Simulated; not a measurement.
# Br4Be2, a composed functional: a self-consistent calculation at fixed positions

Program: an electronic-structure code (development build), plane waves with its own PAW datasets. The cell is a known structure type with other elements put in, then strained and with its atoms displaced. It was generated, and needn't be a real material.

## Input

Lengths are in Å, energies in eV and positions fractional. Keys for the starting density, mixing and convergence are left out.

```yaml
crystal:
  lattice:
    - [-0.007038, -0.002264, 5.612378]
    - [5.619305, -0.008906, -0.007116]
    - [2.804908, 5.250763, -2.811871]
  atoms:
    - { symbol: Br, position: [0.086032, 0.109902, 0.199946] }
    - { symbol: Br, position: [0.881383, 0.919639, 0.759387] }
    - { symbol: Br, position: [0.402421, 0.33392, 0.78303] }
    - { symbol: Br, position: [0.600293, 0.686056, 0.223539] }
    - { symbol: Be, position: [0.242658, 0.993709, 0.996247] }
    - { symbol: Be, position: [0.735678, 0.005173, 0.987339] }
kpoints:
  mp_grid: { grid: [4, 4, 4], shift: [0.0, 0.5, 0.5] }
magnetization:
  spin_polarized: false
scf:
  occupations: { method: fermi_dirac, width: 0.0284 }
  lower_state_search: "off"
hamiltonian:
  pseudopotentials: { kind: paw }
  xc:
    exchange: { pbe: { weight: 1.0, kappa: 0.955, mu: 0.1849 } }
    correlation: lda
basis:
  ecutwfc: 420
```

## Result

- Free energy: -11419.1831 eV per cell, -1903.1972 eV per atom (its zero depends on the PAW datasets)
- Energy extrapolated to zero smearing: -11419.1831 eV per cell
- Valence electrons: 32
- k-points at the start of the run: 32
- Spin: not polarised

Electrons near each atom are the smooth valence density's integral over a sphere (radii in Å: Br 1.40, Be 1.31). The spheres may overlap, only waves up to 11 Å⁻¹ are summed, and the values aren't ionic charges.

| Atom | Electrons |
|---|---|
| Br 1 | 6.24 |
| Br 2 | 6.22 |
| Br 3 | 6.21 |
| Br 4 | 6.22 |
| Be 5 | 2.26 |
| Be 6 | 2.34 |

Long-wave Fourier components of the smooth valence density, as its integral over the cell times exp(-iG·r), in electrons:

| h k l | d, Å | Re | Im |
|---|---|---|---|
| 0 0 1 | 5.254 | 6.38 | 0.34 |
| 0 1 0 | 4.962 | 6.11 | -0.52 |
| 1 0 -1 | 4.952 | 0.17 | -0.27 |
| 1 0 0 | 4.949 | -0.22 | 0.90 |
| 0 1 1 | 4.949 | 6.29 | -0.71 |
| 1 -1 -1 | 3.976 | -0.61 | -0.06 |
| 1 1 0 | 3.966 | 1.46 | 0.14 |
| 1 -1 0 | 3.173 | 11.8 | 1.53 |
| 1 1 -1 | 3.170 | 12.3 | -1.02 |
| 1 -1 -2 | 3.168 | -12.1 | -0.22 |
| 1 1 1 | 3.161 | -11.7 | -0.18 |
| 0 1 -1 | 2.977 | -0.69 | -0.66 |
| 1 0 -2 | 2.973 | 0.17 | 0.51 |
| 1 0 1 | 2.970 | -0.11 | -0.58 |

This state isn't known to be the ground state.
